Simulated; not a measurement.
# Sb4As2S4, r2SCAN: a self-consistent calculation at fixed positions

Program: an electronic-structure code (development build), plane waves with its own PAW datasets. The cell is strained, with displaced atoms. It was generated, and needn't be a real material.

## Input

Lengths are in Å, energies in eV and positions fractional. Keys for the starting density, mixing and convergence are left out.

```yaml
crystal:
  lattice:
    - [-0.006482, 3.942972, -0.011119]
    - [5.414181, -1.980287, 0.020967]
    - [-0.083098, 2.003289, -11.288987]
  atoms:
    - { symbol: Sb, position: [0.954748, 0.724291, 0.819475] }
    - { symbol: Sb, position: [0.027771, 0.266904, 0.182376] }
    - { symbol: Sb, position: [0.797998, 0.223221, 0.603996] }
    - { symbol: Sb, position: [0.192275, 0.775783, 0.400455] }
    - { symbol: As, position: [0.386692, 0.772644, 0.978023] }
    - { symbol: As, position: [0.603188, 0.227698, 0.004169] }
    - { symbol: S, position: [0.202718, 0.188412, 0.763717] }
    - { symbol: S, position: [0.804733, 0.819263, 0.238092] }
    - { symbol: S, position: [0.601476, 0.785713, 0.593225] }
    - { symbol: S, position: [0.398931, 0.216531, 0.402126] }
kpoints:
  mp_grid: { grid: [5, 4, 2], shift: [0.5, 0.5, 0.0] }
magnetization:
  spin_polarized: false
scf:
  occupations: { method: fermi_dirac }
  lower_state_search: "off"
hamiltonian:
  pseudopotentials: { kind: paw }
  xc: r2scan
basis:
  ecutwfc: 500
```

## Result

- Free energy: -39350.4749 eV per cell, -3935.0475 eV per atom (its zero depends on the PAW datasets)
- Energy extrapolated to zero smearing: -39350.4730 eV per cell
- Valence electrons: 114
- k-points at the start of the run: 20
- Spin: not polarised

Electrons near each atom are the smooth valence density's integral over a sphere (radii in Å: Sb 1.40, As 1.40, S 1.32). The spheres may overlap, only waves up to 11 Å⁻¹ are summed, and the values aren't ionic charges.

| Atom | Electrons |
|---|---|
| Sb 1 | 12.99 |
| Sb 2 | 12.94 |
| Sb 3 | 12.95 |
| Sb 4 | 12.94 |
| As 5 | 14.01 |
| As 6 | 13.91 |
| S 7 | 5.27 |
| S 8 | 5.29 |
| S 9 | 5.34 |
| S 10 | 5.33 |

Long-wave Fourier components of the smooth valence density, as its integral over the cell times exp(-iG·r), in electrons:

| h k l | d, Å | Re | Im |
|---|---|---|---|
| 0 0 1 | 11.283 | 9.45 | 1.71 |
| 0 0 2 | 5.641 | 10.7 | 3.07 |
| 0 1 0 | 5.411 | 10.1 | -0.19 |
| 0 1 -1 | 4.898 | 4.18 | 0.15 |
| 0 1 1 | 4.860 | -8.55 | -0.82 |
| 0 1 -2 | 3.925 | 35.4 | 0.79 |
| 0 1 2 | 3.886 | -27.8 | 0.39 |
| 0 0 3 | 3.761 | 8.83 | 3.80 |
| 1 -1 1 | 3.664 | 5.51 | -1.16 |
| 1 -1 0 | 3.654 | -22.7 | -0.94 |
| 1 0 1 | 3.653 | -20.0 | -1.67 |
| 1 0 0 | 3.651 | 5.60 | 0.67 |
| 1 -1 2 | 3.338 | -0.41 | -2.06 |
| 1 0 2 | 3.323 | -9.79 | -2.58 |

This state isn't known to be the ground state.
